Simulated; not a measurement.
# Cs2SiZnCl6, HSE06: a self-consistent calculation at fixed positions

Program: an electronic-structure code (development build), plane waves with its own PAW datasets. The cell is a known structure type with other elements put in, at an estimated volume. It was generated, and needn't be a real material.

## Input

Lengths are in Å, energies in eV and positions fractional. Keys for the starting density, mixing and convergence are left out.

```yaml
crystal:
  lattice:
    - [0.0, 5.170196, 5.170196]
    - [5.170196, 0.0, 5.170196]
    - [5.170196, 5.170196, 0.0]
  atoms:
    - { symbol: Cs, position: [0.25, 0.25, 0.25] }
    - { symbol: Cs, position: [0.75, 0.75, 0.75] }
    - { symbol: Si, position: [0.0, 0.0, 0.0] }
    - { symbol: Zn, position: [0.5, 0.5, 0.5] }
    - { symbol: Cl, position: [0.75373, 0.24627, 0.24627] }
    - { symbol: Cl, position: [0.24627, 0.75373, 0.24627] }
    - { symbol: Cl, position: [0.24627, 0.75373, 0.75373] }
    - { symbol: Cl, position: [0.75373, 0.24627, 0.75373] }
    - { symbol: Cl, position: [0.24627, 0.24627, 0.75373] }
    - { symbol: Cl, position: [0.75373, 0.75373, 0.24627] }
kpoints:
  mp_grid: { grid: [2, 2, 2], shift: [0, 0, 0] }
magnetization:
  spin_polarized: false
scf:
  occupations: { method: fermi_dirac }
hamiltonian:
  pseudopotentials: { kind: paw }
  xc: hse06
basis:
  ecutwfc: 420
```

## Result

The hybrid ran on the mesh above. Its free energy and density were then corrected to a 3×3×3 mesh, by adding the change that a PBE run showed between the two meshes.

- Free energy: -21800.8260 eV per cell, -2180.0826 eV per atom (its zero depends on the PAW datasets)
- Valence electrons: 76
- k-points at the start of the run: 3
- Spin: not polarised

Electrons near each atom are the smooth valence density's integral over a sphere (radii in Å: Cs 1.40, Si 1.40, Zn 1.40, Cl 1.28). The spheres may overlap, only waves up to 11 Å⁻¹ are summed, and the values aren't ionic charges.

| Atom | Electrons |
|---|---|
| Cs 1 | 6.68 |
| Cs 2 | 6.68 |
| Si 3 | 2.78 |
| Zn 4 | 10.74 |
| Cl 5 | 6.23 |
| Cl 6 | 6.23 |
| Cl 7 | 6.23 |
| Cl 8 | 6.23 |
| Cl 9 | 6.23 |
| Cl 10 | 6.23 |

Long-wave Fourier components of the smooth valence density, as its integral over the cell times exp(-iG·r), in electrons:

| h k l | d, Å | Re | Im |
|---|---|---|---|
| 0 0 1 | 5.970 | -7.07 | 0.00 |
| 0 1 0 | 5.970 | -7.07 | 0.00 |
| 1 0 0 | 5.970 | -7.07 | 0.00 |
| 1 1 1 | 5.970 | -7.07 | 0.00 |
| 0 1 1 | 5.170 | 11.9 | 0.00 |
| 1 0 1 | 5.170 | 11.9 | 0.00 |
| 1 1 0 | 5.170 | 11.9 | 0.00 |
| 0 1 -1 | 3.656 | 9.94 | 0.00 |
| 1 0 -1 | 3.656 | 9.94 | 0.00 |
| 1 1 2 | 3.656 | 9.94 | 0.00 |
| 1 2 1 | 3.656 | 9.94 | 0.00 |
| 1 -1 0 | 3.656 | 9.94 | 0.00 |
| 2 1 1 | 3.656 | 9.94 | 0.00 |
| 0 1 2 | 3.118 | -7.66 | 0.00 |

This state isn't known to be the ground state.
